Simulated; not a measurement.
# Pr3Ga3Au3, r2SCAN +U: a self-consistent calculation at fixed positions

Program: an electronic-structure code (development build), plane waves with its own PAW datasets. The cell is a known structure type with other elements put in, then strained and with its atoms displaced. It was generated, and needn't be a real material.

## Input

Lengths are in Å, energies in eV and positions fractional. Keys for the starting density, mixing and convergence are left out.

```yaml
crystal:
  lattice:
    - [3.899934, 6.680445, -0.120098]
    - [-3.98376, 6.728843, -0.221238]
    - [0.061361, -0.119562, 4.599962]
  atoms:
    - { symbol: Pr, position: [0.245029, 0.763568, 0.486168], spin: 2.0 }
    - { symbol: Pr, position: [0.751583, 0.005836, 0.496188], spin: 2.0 }
    - { symbol: Pr, position: [0.001503, 0.237675, 0.521383], spin: 2.0 }
    - { symbol: Ga, position: [0.986012, 0.007317, 0.004156], spin: 0.0 }
    - { symbol: Ga, position: [0.336929, 0.329626, 0.509842], spin: 0.0 }
    - { symbol: Ga, position: [0.656392, 0.67418, 0.486532], spin: 0.0 }
    - { symbol: Au, position: [0.586171, 0.414373, 0.002958], spin: 0.0 }
    - { symbol: Au, position: [0.437794, 0.994553, 0.002134], spin: 0.0 }
    - { symbol: Au, position: [0.003376, 0.573969, 0.02292], spin: 0.0 }
kpoints:
  mp_grid: { grid: [3, 3, 4], shift: [0.0, 0.5, 0.0] }
magnetization:
  spin_polarized: true
scf:
  occupations: { method: fermi_dirac }
hamiltonian:
  pseudopotentials: { kind: paw }
  xc: r2scan
  hubbard:
    projectors: all-electron-ortho-atomic
    sites: [{ species: Pr, l: f, u_eff: 6.69 }]
basis:
  ecutwfc: 500
```

## Result

- Free energy: -71707.1309 eV per cell, -7967.4590 eV per atom (its zero depends on the PAW datasets)
- Energy extrapolated to zero smearing: -71707.0286 eV per cell
- Valence electrons: 135
- k-points at the start of the run: 19
- Spin: collinear
- Total spin moment of the cell: about 7.9 μB

Electrons near each atom are the smooth valence density's integral over a sphere (radii in Å: Pr 1.40, Ga 1.40, Au 1.40). The spheres may overlap, only waves up to 11 Å⁻¹ are summed, and the values aren't ionic charges. The spin moments are the program's own, from other spheres that don't overlap.

| Atom | Electrons | Spin moment, μB |
|---|---|---|
| Pr 1 | 10.40 | 2.18 |
| Pr 2 | 10.43 | 2.17 |
| Pr 3 | 10.41 | 2.19 |
| Ga 4 | 12.17 | 0.03 |
| Ga 5 | 11.76 | 0.10 |
| Ga 6 | 11.78 | 0.09 |
| Au 7 | 17.69 | 0.02 |
| Au 8 | 17.69 | 0.02 |
| Au 9 | 17.67 | 0.02 |

Long-wave Fourier components of the smooth valence density, as its integral over the cell times exp(-iG·r), in electrons:

| h k l | d, Å | Re | Im |
|---|---|---|---|
| 0 1 0 | 6.827 | 0.25 | -1.34 |
| 1 0 0 | 6.759 | -3.21 | 2.65 |
| 1 1 0 | 6.698 | -1.61 | 0.73 |
| 0 0 1 | 4.594 | 9.41 | -3.04 |
| 1 -1 0 | 3.941 | 4.38 | -7.36 |
| 1 2 0 | 3.904 | 8.58 | -11.4 |
| 0 1 -1 | 3.900 | -3.18 | -2.36 |
| 1 1 -1 | 3.882 | 0.16 | 0.53 |
| 2 1 0 | 3.866 | 8.87 | 12.0 |
| 1 0 -1 | 3.806 | 1.53 | 3.54 |
| 1 0 1 | 3.793 | 3.22 | 1.97 |
| 0 1 1 | 3.729 | 4.48 | 0.68 |
| 1 1 1 | 3.701 | 1.83 | 2.39 |
| 0 2 0 | 3.413 | 19.7 | 0.89 |

This state isn't known to be the ground state. An open f shell has many self-consistent states, and a run often ends in a higher one.
